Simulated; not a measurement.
# Cu4Bi3S8, a composed functional: a self-consistent calculation at fixed positions

Program: an electronic-structure code (development build), plane waves with its own PAW datasets. The cell is a crystal's, with a point defect. It was generated, and needn't be a real material.

## Input

Lengths are in Å, energies in eV and positions fractional. Keys for the starting density, mixing and convergence are left out.

```yaml
crystal:
  lattice:
    - [6.050414, -0.046867, -0.048777]
    - [-0.029883, 3.907671, -0.042095]
    - [-0.115685, -0.156578, 14.437092]
  atoms:
    - { symbol: Cu, position: [0.753533, 0.747368, 0.172665] }
    - { symbol: Cu, position: [0.751894, 0.255671, 0.669985] }
    - { symbol: Cu, position: [0.244824, 0.760771, 0.328537] }
    - { symbol: Cu, position: [0.251757, 0.244189, 0.826497] }
    - { symbol: Bi, position: [0.27338, 0.743057, 0.563078] }
    - { symbol: Bi, position: [0.725215, 0.245944, 0.435761] }
    - { symbol: Bi, position: [0.764281, 0.766552, 0.938703] }
    - { symbol: S, position: [0.63045, 0.257875, 0.099068] }
    - { symbol: S, position: [0.870796, 0.742135, 0.598926] }
    - { symbol: S, position: [0.13342, 0.259168, 0.404249] }
    - { symbol: S, position: [0.365527, 0.739633, 0.900583] }
    - { symbol: S, position: [0.128642, 0.732435, 0.177452] }
    - { symbol: S, position: [0.37277, 0.252066, 0.677797] }
    - { symbol: S, position: [0.627032, 0.755027, 0.324772] }
    - { symbol: S, position: [0.868211, 0.242092, 0.822395] }
kpoints:
  mp_grid: { grid: [3, 5, 2], shift: [0.0, 0.5, 0.0] }
magnetization:
  spin_polarized: false
scf:
  occupations: { method: fermi_dirac }
  lower_state_search: "off"
hamiltonian:
  pseudopotentials: { kind: paw }
  xc: { exchange: { b88: 0.66, pbe: 0.34 }, correlation: pbe }
basis:
  ecutwfc: 420
```

## Result

- Free energy: -71037.8018 eV per cell, -4735.8535 eV per atom (its zero depends on the PAW datasets)
- Energy extrapolated to zero smearing: -71037.6506 eV per cell
- Valence electrons: 169
- k-points at the start of the run: 16
- Spin: not polarised

Electrons near each atom are the smooth valence density's integral over a sphere (radii in Å: Cu 1.40, Bi 1.40, S 1.32). The spheres may overlap, only waves up to 11 Å⁻¹ are summed, and the values aren't ionic charges.

| Atom | Electrons |
|---|---|
| Cu 1 | 18.63 |
| Cu 2 | 18.73 |
| Cu 3 | 18.69 |
| Cu 4 | 18.68 |
| Bi 5 | 12.77 |
| Bi 6 | 12.77 |
| Bi 7 | 12.72 |
| S 8 | 5.16 |
| S 9 | 5.40 |
| S 10 | 5.39 |
| S 11 | 5.36 |
| S 12 | 5.10 |
| S 13 | 5.41 |
| S 14 | 5.41 |
| S 15 | 5.40 |

Long-wave Fourier components of the smooth valence density, as its integral over the cell times exp(-iG·r), in electrons:

| h k l | d, Å | Re | Im |
|---|---|---|---|
| 0 0 1 | 14.433 | -13.8 | 5.43 |
| 0 0 2 | 7.217 | -18.3 | 8.86 |
| 1 0 0 | 6.049 | -1.67 | 12.1 |
| 1 0 -1 | 5.612 | -5.53 | 11.4 |
| 1 0 1 | 5.547 | 4.16 | 10.6 |
| 0 0 3 | 4.811 | -3.81 | 10.0 |
| 1 0 -2 | 4.674 | -36.7 | 7.79 |
| 1 0 2 | 4.599 | 32.6 | 8.16 |
| 0 1 0 | 3.907 | 0.69 | 9.64 |
| 1 0 -3 | 3.796 | -12.7 | 3.01 |
| 0 1 -1 | 3.792 | -48.5 | 9.24 |
| 0 1 1 | 3.750 | 50.0 | 8.70 |
| 1 0 3 | 3.736 | 2.62 | 5.38 |
| 0 0 4 | 3.608 | -38.2 | 9.02 |

This state isn't known to be the ground state.
